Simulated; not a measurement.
# Ta3Se6Pb3, r2SCAN: a self-consistent calculation at fixed positions

Program: an electronic-structure code (development build), plane waves with its own PAW datasets. The cell is a stack of two films. It was generated, and needn't be a real material.

## Input

Lengths are in Å, energies in eV and positions fractional. Keys for the starting density, mixing and convergence are left out.

```yaml
crystal:
  lattice:
    - [3.439425, 0.134532, 0.106217]
    - [-0.365662, -9.538664, 0.135419]
    - [0.281647, -0.132111, 8.784473]
  atoms:
    - { symbol: Ta, position: [0.8521, 0.927787, 0.131269] }
    - { symbol: Se, position: [0.40924, 0.749829, 0.214468] }
    - { symbol: Se, position: [0.381816, 0.147716, 0.228371] }
    - { symbol: Pb, position: [0.304035, 0.421514, 0.208613] }
    - { symbol: Ta, position: [0.373753, 0.987133, 0.452206] }
    - { symbol: Ta, position: [0.913819, 0.972683, 0.784825] }
    - { symbol: Se, position: [0.958172, 0.809105, 0.543734] }
    - { symbol: Se, position: [0.315338, 0.785112, 0.901579] }
    - { symbol: Se, position: [0.79515, 0.196629, 0.541114] }
    - { symbol: Se, position: [0.415482, 0.179688, 0.872865] }
    - { symbol: Pb, position: [0.84751, 0.464331, 0.555316] }
    - { symbol: Pb, position: [0.416885, 0.497814, 0.891029] }
kpoints:
  mp_grid: { grid: [5, 2, 2], shift: [0.5, 0.5, 0.5] }
magnetization:
  spin_polarized: false
scf:
  occupations: { method: fermi_dirac }
  lower_state_search: "off"
hamiltonian:
  pseudopotentials: { kind: paw }
  xc: r2scan
basis:
  ecutwfc: 500
```

## Result

- Free energy: -98465.7524 eV per cell, -8205.4794 eV per atom (its zero depends on the PAW datasets)
- Energy extrapolated to zero smearing: -98465.6497 eV per cell
- Valence electrons: 177
- k-points at the start of the run: 10
- Spin: not polarised

Electrons near each atom are the smooth valence density's integral over a sphere (radii in Å: Ta 1.40, Se 1.40, Pb 1.40). The spheres may overlap, only waves up to 11 Å⁻¹ are summed, and the values aren't ionic charges.

| Atom | Electrons |
|---|---|
| Ta 1 | 11.13 |
| Se 2 | 15.32 |
| Se 3 | 15.25 |
| Pb 4 | 12.06 |
| Ta 5 | 11.36 |
| Ta 6 | 11.02 |
| Se 7 | 15.40 |
| Se 8 | 15.17 |
| Se 9 | 15.19 |
| Se 10 | 15.00 |
| Pb 11 | 12.01 |
| Pb 12 | 12.03 |

Long-wave Fourier components of the smooth valence density, as its integral over the cell times exp(-iG·r), in electrons:

| h k l | d, Å | Re | Im |
|---|---|---|---|
| 0 1 0 | 9.513 | 27.2 | 2.99 |
| 0 0 1 | 8.768 | -0.47 | -2.69 |
| 0 1 1 | 6.556 | -2.84 | 7.03 |
| 0 1 -1 | 6.344 | -5.21 | 8.79 |
| 0 2 0 | 4.757 | -8.35 | 8.99 |
| 0 0 2 | 4.384 | 1.57 | 1.42 |
| 0 2 1 | 4.240 | -1.51 | 1.45 |
| 0 2 -1 | 4.125 | -1.97 | -6.34 |
| 0 1 2 | 4.032 | 0.18 | 6.65 |
| 0 1 -2 | 3.933 | -4.03 | 0.45 |
| 1 0 0 | 3.426 | -18.4 | -17.4 |
| 1 -1 0 | 3.308 | -3.10 | -8.54 |
| 0 2 2 | 3.278 | 9.22 | 9.27 |
| 1 0 1 | 3.264 | -44.0 | -14.2 |

This state isn't known to be the ground state.
